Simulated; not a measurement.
# Cd3Pd3La3, PBE: a self-consistent calculation at fixed positions

Program: an electronic-structure code (development build), plane waves with its own PAW datasets. The cell is a known structure type with other elements put in, then strained and with its atoms displaced. It was generated, and needn't be a real material.

## Input

Lengths are in Å, energies in eV and positions fractional. Keys for the starting density, mixing and convergence are left out.

```yaml
crystal:
  lattice:
    - [3.954057, 6.523466, -0.256989]
    - [-4.135746, 6.628364, -0.087692]
    - [-0.089558, -0.105272, 4.050281]
  atoms:
    - { symbol: Cd, position: [0.755543, 0.21258, 0.47805] }
    - { symbol: Cd, position: [0.266605, 0.008822, 0.565941] }
    - { symbol: Cd, position: [0.995644, 0.709391, 0.493934] }
    - { symbol: Pd, position: [0.96816, 0.998779, 0.932231] }
    - { symbol: La, position: [0.393985, 0.592523, 0.965109] }
    - { symbol: La, position: [0.597422, 0.989811, 0.926139] }
    - { symbol: La, position: [0.01665, 0.398114, 0.064329] }
    - { symbol: Pd, position: [0.630816, 0.684886, 0.464946] }
    - { symbol: Pd, position: [0.311815, 0.332453, 0.491202] }
kpoints:
  mp_grid: { grid: [3, 3, 5], shift: [0.5, 0.5, 0.5] }
magnetization:
  spin_polarized: false
scf:
  occupations: { method: fermi_dirac }
  lower_state_search: "off"
hamiltonian:
  pseudopotentials: { kind: paw }
  xc: pbe
basis:
  ecutwfc: 420
```

## Result

- Free energy: -64436.5859 eV per cell, -7159.6207 eV per atom (its zero depends on the PAW datasets)
- Energy extrapolated to zero smearing: -64436.4849 eV per cell
- Valence electrons: 147
- k-points at the start of the run: 23
- Spin: not polarised

Electrons near each atom are the smooth valence density's integral over a sphere (radii in Å: Cd 1.40, Pd 1.40, La 1.40). The spheres may overlap, only waves up to 11 Å⁻¹ are summed, and the values aren't ionic charges.

| Atom | Electrons |
|---|---|
| Cd 1 | 18.88 |
| Cd 2 | 18.90 |
| Cd 3 | 18.89 |
| Pd 4 | 17.35 |
| La 5 | 8.22 |
| La 6 | 8.32 |
| La 7 | 8.30 |
| Pd 8 | 17.31 |
| Pd 9 | 17.43 |

Long-wave Fourier components of the smooth valence density, as its integral over the cell times exp(-iG·r), in electrons:

| h k l | d, Å | Re | Im |
|---|---|---|---|
| 0 1 0 | 6.972 | 14.1 | -0.03 |
| 1 0 0 | 6.797 | 10.4 | -0.61 |
| 1 1 0 | 6.567 | 3.02 | 5.24 |
| 0 0 1 | 4.043 | -44.2 | 7.22 |
| 1 -1 0 | 4.041 | 14.2 | -4.27 |
| 1 2 0 | 3.896 | 22.9 | -21.7 |
| 2 1 0 | 3.804 | 9.48 | 36.4 |
| 1 0 -1 | 3.578 | 0.94 | 1.12 |
| 1 1 -1 | 3.528 | 12.4 | -4.43 |
| 0 1 1 | 3.513 | 5.81 | 16.1 |
| 0 2 0 | 3.486 | -5.47 | -12.8 |
| 0 1 -1 | 3.483 | 7.95 | -14.8 |
| 2 0 0 | 3.399 | -4.98 | 5.16 |
| 1 0 1 | 3.380 | 15.6 | 4.22 |

This state isn't known to be the ground state.
